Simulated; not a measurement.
# O16B8Na8, PBEsol: a self-consistent calculation at fixed positions

Program: an electronic-structure code (development build), plane waves with its own PAW datasets. The cell is a slab in vacuum. It was generated, and needn't be a real material.

## Input

Lengths are in Å, energies in eV and positions fractional. Keys for the starting density, mixing and convergence are left out.

```yaml
crystal:
  lattice:
    - [5.180082, 0.0, 0.0]
    - [0.625223, 10.164086, 0.0]
    - [0.0, 0.0, 19.315972]
  atoms:
    - { symbol: O, position: [0.859634, 0.145241, 0.159991] }
    - { symbol: O, position: [0.787072, 0.12317, 0.339906] }
    - { symbol: O, position: [0.365629, 0.334511, 0.106346] }
    - { symbol: O, position: [0.319884, 0.322527, 0.284193] }
    - { symbol: O, position: [0.086114, 0.835214, 0.099136] }
    - { symbol: O, position: [0.066998, 0.825558, 0.283286] }
    - { symbol: O, position: [0.593984, 0.650231, 0.159276] }
    - { symbol: O, position: [0.555051, 0.643201, 0.340798] }
    - { symbol: B, position: [0.00847, 0.055171, 0.141076] }
    - { symbol: B, position: [0.960681, 0.040238, 0.331683] }
    - { symbol: B, position: [0.501432, 0.43624, 0.113734] }
    - { symbol: B, position: [0.463471, 0.424092, 0.296951] }
    - { symbol: B, position: [0.939496, 0.927336, 0.112269] }
    - { symbol: B, position: [0.894278, 0.907577, 0.300205] }
    - { symbol: B, position: [0.425335, 0.55587, 0.150456] }
    - { symbol: B, position: [0.392932, 0.530363, 0.329084] }
    - { symbol: O, position: [0.235056, 0.06347, 0.175985] }
    - { symbol: O, position: [0.1865, 0.039889, 0.353824] }
    - { symbol: O, position: [0.751974, 0.427629, 0.092725] }
    - { symbol: O, position: [0.698015, 0.404882, 0.270842] }
    - { symbol: O, position: [0.688743, 0.927146, 0.089664] }
    - { symbol: O, position: [0.669743, 0.910089, 0.269126] }
    - { symbol: O, position: [0.188794, 0.556965, 0.169936] }
    - { symbol: O, position: [0.136595, 0.547558, 0.355451] }
    - { symbol: Na, position: [0.046666, 0.351961, 0.009198] }
    - { symbol: Na, position: [0.018871, 0.337412, 0.185898] }
    - { symbol: Na, position: [0.546329, 0.138763, 0.078486] }
    - { symbol: Na, position: [0.507693, 0.130073, 0.255189] }
    - { symbol: Na, position: [0.923969, 0.631688, 0.072976] }
    - { symbol: Na, position: [0.894221, 0.628914, 0.25699] }
    - { symbol: Na, position: [0.434574, 0.855342, 0.005185] }
    - { symbol: Na, position: [0.391497, 0.840544, 0.187173] }
kpoints:
  mp_grid: { grid: [4, 2, 1], shift: [0.5, 0.5, 0.0] }
magnetization:
  spin_polarized: false
scf:
  occupations: { method: fermi_dirac }
  lower_state_search: "off"
hamiltonian:
  pseudopotentials: { kind: paw }
  xc: pbesol
basis:
  ecutwfc: 420
```

## Result

- Free energy: -21992.2125 eV per cell, -687.2566 eV per atom (its zero depends on the PAW datasets)
- Energy extrapolated to zero smearing: -21991.8492 eV per cell
- Valence electrons: 192
- k-points at the start of the run: 4
- Spin: not polarised

Electrons near each atom are the smooth valence density's integral over a sphere (radii in Å: O 0.95, B 1.15, Na 1.40). The spheres may overlap, only waves up to 11 Å⁻¹ are summed, and the values aren't ionic charges.

| Atom | Electrons |
|---|---|
| O 1 | 5.91 |
| O 2 | 5.83 |
| O 3 | 5.85 |
| O 4 | 5.70 |
| O 5 | 5.95 |
| O 6 | 5.83 |
| O 7 | 5.78 |
| O 8 | 5.48 |
| B 9 | 5.72 |
| B 10 | 6.13 |
| B 11 | 5.30 |
| B 12 | 5.55 |
| B 13 | 5.77 |
| B 14 | 5.65 |
| B 15 | 5.43 |
| B 16 | 4.51 |
| O 17 | 5.73 |
| O 18 | 5.73 |
| O 19 | 5.78 |
| O 20 | 5.69 |
| O 21 | 5.77 |
| O 22 | 5.75 |
| O 23 | 5.82 |
| O 24 | 5.52 |
| Na 25 | 8.20 |
| Na 26 | 8.42 |
| Na 27 | 8.46 |
| Na 28 | 8.51 |
| Na 29 | 8.35 |
| Na 30 | 8.37 |
| Na 31 | 8.21 |
| Na 32 | 8.45 |

Long-wave Fourier components of the smooth valence density, as the integral over the cell of the density times exp(-iG·r), in electrons:

| h k l | d, Å | Re | Im |
|---|---|---|---|
| 0 0 1 | 19.316 | 56.5 | -140 |
| 0 1 0 | 10.164 | 0.61 | 0.18 |
| 0 0 2 | 9.658 | -43.8 | -42.6 |
| 0 1 1 | 8.995 | -0.61 | -0.87 |
| 0 1 -1 | 8.995 | 0.13 | -0.04 |
| 0 1 2 | 7.001 | -2.04 | 1.56 |
| 0 1 -2 | 7.001 | 1.23 | 0.02 |
| 0 0 3 | 6.439 | 10.4 | -8.14 |
| 0 1 3 | 5.439 | 0.72 | 2.87 |
| 0 1 -3 | 5.439 | 0.68 | 1.27 |
| 1 0 0 | 5.170 | 0.31 | 0.93 |
| 0 2 0 | 5.082 | 10.6 | 3.16 |
| 1 0 1 | 4.995 | 1.05 | 2.48 |
| 1 0 -1 | 4.995 | -2.75 | 1.80 |

This state isn't known to be the ground state.
